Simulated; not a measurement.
# RuBi2O3I, PBE: a self-consistent calculation at fixed positions

Program: an electronic-structure code (development build), plane waves with its own PAW datasets. The cell is a crystal's, with a point defect. It was generated, and needn't be a real material.

## Input

Lengths are in Å, energies in eV and positions fractional. Keys for the starting density, mixing and convergence are left out.

```yaml
crystal:
  lattice:
    - [3.921447, -0.051648, 0.000172]
    - [-0.051648, 3.894126, 0.011589]
    - [0.000419, 0.028275, 9.254622]
  atoms:
    - { symbol: Ru, position: [0.00898, 0.007305, 0.99891] }
    - { symbol: Bi, position: [0.476676, 0.505605, 0.745202] }
    - { symbol: Bi, position: [0.510726, 0.509428, 0.263205] }
    - { symbol: O, position: [0.487326, 0.993898, 0.858276] }
    - { symbol: O, position: [0.988478, 0.505873, 0.856417] }
    - { symbol: O, position: [0.534175, 0.008553, 0.155058] }
    - { symbol: I, position: [0.017177, 0.997889, 0.498829] }
kpoints:
  mp_grid: { grid: [5, 5, 2], shift: [0.0, 0.5, 0.0] }
magnetization:
  spin_polarized: false
scf:
  occupations: { method: gaussian, width: 0.0847 }
  lower_state_search: "off"
hamiltonian:
  pseudopotentials: { kind: paw }
  xc: pbe
total_charge: 1
basis:
  ecutwfc: 420
```

## Result

- Free energy: -39892.2283 eV per cell, -5698.8898 eV per atom (its zero depends on the PAW datasets)
- Energy extrapolated to zero smearing: -39892.2202 eV per cell
- Valence electrons: 80
- k-points at the start of the run: 26
- Spin: not polarised

Electrons near each atom are the smooth valence density's integral over a sphere (radii in Å: Ru 1.40, Bi 1.40, O 0.95, I 1.40). The spheres may overlap, only waves up to 11 Å⁻¹ are summed, and the values aren't ionic charges.

| Atom | Electrons |
|---|---|
| Ru 1 | 14.40 |
| Bi 2 | 12.72 |
| Bi 3 | 12.56 |
| O 4 | 5.57 |
| O 5 | 5.56 |
| O 6 | 5.56 |
| I 7 | 15.01 |

Long-wave Fourier components of the smooth valence density, as its integral over the cell times exp(-iG·r), in electrons:

| h k l | d, Å | Re | Im |
|---|---|---|---|
| 0 0 1 | 9.255 | 8.05 | 4.34 |
| 0 0 2 | 4.627 | -0.01 | 6.95 |
| 1 0 0 | 3.920 | -0.73 | -1.71 |
| 0 1 0 | 3.893 | 9.23 | 0.66 |
| 1 0 1 | 3.610 | 0.60 | 5.16 |
| 1 0 -1 | 3.610 | -5.09 | -2.78 |
| 0 1 1 | 3.596 | 2.94 | -4.80 |
| 0 1 -1 | 3.581 | 3.50 | 3.53 |
| 0 0 3 | 3.085 | -10.3 | 2.72 |
| 1 0 2 | 2.991 | 37.1 | 2.16 |
| 1 0 -2 | 2.991 | 35.6 | -4.87 |
| 0 1 2 | 2.988 | 32.8 | -5.55 |
| 0 1 -2 | 2.970 | 33.8 | 3.54 |
| 1 -1 0 | 2.800 | 20.1 | 0.05 |

This state isn't known to be the ground state.
